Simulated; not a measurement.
# Tb2NiH6, PBE +U: a self-consistent calculation at fixed positions

Program: an electronic-structure code (development build), plane waves with its own PAW datasets. The cell is a known structure type with other elements put in, at an estimated volume. It was generated, and needn't be a real material.

## Input

Lengths are in Å, energies in eV and positions fractional. Keys for the starting density, mixing and convergence are left out.

```yaml
crystal:
  lattice:
    - [5.23210363, 0.0, 0.0]
    - [-2.61605182, 4.53113739, 0.0]
    - [0.0, 0.0, 3.89624675]
  atoms:
    - { symbol: Tb, position: [0.3333, 0.6667, 0.2641], spin: 6.0 }
    - { symbol: Tb, position: [0.6667, 0.3333, 0.7359], spin: 6.0 }
    - { symbol: Ni, position: [0.0, 0.0, 0.0], spin: 2.0 }
    - { symbol: H, position: [0.8221, 0.1779, 0.243] }
    - { symbol: H, position: [0.8221, 0.6442, 0.243] }
    - { symbol: H, position: [0.3558, 0.1779, 0.243] }
    - { symbol: H, position: [0.1779, 0.8221, 0.757] }
    - { symbol: H, position: [0.6442, 0.8221, 0.757] }
    - { symbol: H, position: [0.1779, 0.3558, 0.757] }
kpoints:
  mp_grid: { grid: [4, 4, 5], shift: [0.0, 0.0, 0.5] }
magnetization:
  spin_polarized: true
scf:
  occupations: { method: fermi_dirac }
hamiltonian:
  pseudopotentials: { kind: paw }
  xc: pbe
  hubbard:
    projectors: all-electron-ortho-atomic
    sites:
      - { species: Ni, l: d, u_eff: 5.75 }
      - { species: Tb, l: f, u_eff: 6.11 }
basis:
  ecutwfc: 420
```

## Result

- Free energy: -25822.6737 eV per cell, -2869.1860 eV per atom (its zero depends on the PAW datasets)
- Energy extrapolated to zero smearing: -25822.6457 eV per cell
- Valence electrons: 62
- k-points at the start of the run: 42 (the crystal's symmetry wasn't imposed)
- Spin: collinear
- Total spin moment of the cell: about 13.9 μB

Electrons near each atom are the smooth valence density's integral over a sphere (radii in Å: Tb 1.40, Ni 1.38, H 0.66). The spheres may overlap, only waves up to 11 Å⁻¹ are summed, and the values aren't ionic charges. The spin moments are the program's own, from other spheres that don't overlap.

| Atom | Electrons | Spin moment, μB |
|---|---|---|
| Tb 1 | 16.67 | 6.07 |
| Tb 2 | 16.67 | 6.07 |
| Ni 3 | 17.56 | 0.82 |
| H 4 | 0.64 | -0.02 |
| H 5 | 0.65 | -0.02 |
| H 6 | 0.64 | -0.02 |
| H 7 | 0.64 | -0.02 |
| H 8 | 0.64 | -0.02 |
| H 9 | 0.65 | -0.02 |

Long-wave Fourier components of the smooth valence density, as its integral over the cell times exp(-iG·r), in electrons:

| h k l | d, Å | Re | Im |
|---|---|---|---|
| 0 1 0 | 4.531 | 1.54 | 0.00 |
| 1 -1 0 | 4.531 | 1.51 | 0.00 |
| 1 0 0 | 4.531 | 1.53 | 0.00 |
| 0 0 1 | 3.896 | 12.8 | 0.00 |
| 0 1 1 | 2.954 | 32.5 | 0.00 |
| 0 1 -1 | 2.954 | -3.52 | 0.00 |
| 1 -1 1 | 2.954 | 32.6 | 0.00 |
| 1 -1 -1 | 2.954 | -3.59 | 0.00 |
| 1 0 1 | 2.954 | -3.60 | 0.00 |
| 1 0 -1 | 2.954 | 32.6 | 0.00 |
| 1 -2 0 | 2.616 | 31.9 | 0.00 |
| 1 1 0 | 2.616 | 31.9 | 0.00 |
| 2 -1 0 | 2.616 | 31.9 | 0.00 |
| 0 2 0 | 2.266 | 1.18 | 0.00 |

This state isn't known to be the ground state. An open f shell has many self-consistent states, and a run often ends in a higher one.
